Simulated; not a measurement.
# Au3In3La3, r2SCAN: a self-consistent calculation at fixed positions

Program: an electronic-structure code (development build), plane waves with its own PAW datasets. The cell is strained, with displaced atoms. It was generated, and needn't be a real material.

## Input

Lengths are in Å, energies in eV and positions fractional. Keys for the starting density, mixing and convergence are left out.

```yaml
crystal:
  lattice:
    - [7.916729, 0.00531, 0.001978]
    - [-3.953766, 6.831195, -0.003239]
    - [0.001105, -0.001451, 4.413082]
  atoms:
    - { symbol: Au, position: [0.999105, 0.00137, 0.527397] }
    - { symbol: In, position: [0.243573, 0.998354, 0.005342] }
    - { symbol: In, position: [0.767645, 0.749538, 0.959369] }
    - { symbol: In, position: [0.996036, 0.234304, 0.00203] }
    - { symbol: Au, position: [0.304466, 0.623079, 0.004745] }
    - { symbol: Au, position: [0.670285, 0.352029, 0.032307] }
    - { symbol: La, position: [0.576193, 0.008408, 0.491456] }
    - { symbol: La, position: [0.417677, 0.41291, 0.473026] }
    - { symbol: La, position: [0.01315, 0.624571, 0.472334] }
kpoints:
  mp_grid: { grid: [3, 3, 4], shift: [0.5, 0.0, 0.0] }
magnetization:
  spin_polarized: false
scf:
  occupations: { method: fermi_dirac }
  lower_state_search: "off"
hamiltonian:
  pseudopotentials: { kind: paw }
  xc: r2scan
basis:
  ecutwfc: 500
```

## Result

- Free energy: -75126.9948 eV per cell, -8347.4439 eV per atom (its zero depends on the PAW datasets)
- Energy extrapolated to zero smearing: -75126.8930 eV per cell
- Valence electrons: 129
- k-points at the start of the run: 19
- Spin: not polarised

Electrons near each atom are the smooth valence density's integral over a sphere (radii in Å: Au 1.40, In 1.40, La 1.40). The spheres may overlap, only waves up to 11 Å⁻¹ are summed, and the values aren't ionic charges.

| Atom | Electrons |
|---|---|
| Au 1 | 17.96 |
| In 2 | 11.52 |
| In 3 | 11.52 |
| In 4 | 11.47 |
| Au 5 | 17.90 |
| Au 6 | 17.91 |
| La 7 | 8.11 |
| La 8 | 8.16 |
| La 9 | 8.18 |

Long-wave Fourier components of the smooth valence density, as its integral over the cell times exp(-iG·r), in electrons:

| h k l | d, Å | Re | Im |
|---|---|---|---|
| 1 0 0 | 6.854 | 9.79 | -1.82 |
| 1 -1 0 | 6.846 | 9.60 | -3.41 |
| 0 1 0 | 6.834 | 2.27 | -0.59 |
| 0 0 1 | 4.413 | 25.0 | -1.54 |
| 2 -1 0 | 3.958 | 29.7 | 9.61 |
| 1 1 0 | 3.951 | 27.7 | -0.77 |
| 1 -2 0 | 3.946 | 21.7 | -7.66 |
| 1 0 1 | 3.711 | -11.3 | 3.34 |
| 1 -1 1 | 3.711 | -14.5 | 6.43 |
| 1 0 -1 | 3.710 | -9.54 | -4.83 |
| 0 1 -1 | 3.708 | -14.7 | -7.09 |
| 1 -1 -1 | 3.708 | -9.21 | -5.58 |
| 0 1 1 | 3.706 | -22.9 | 3.26 |
| 2 0 0 | 3.427 | -2.37 | -1.58 |

This state isn't known to be the ground state.
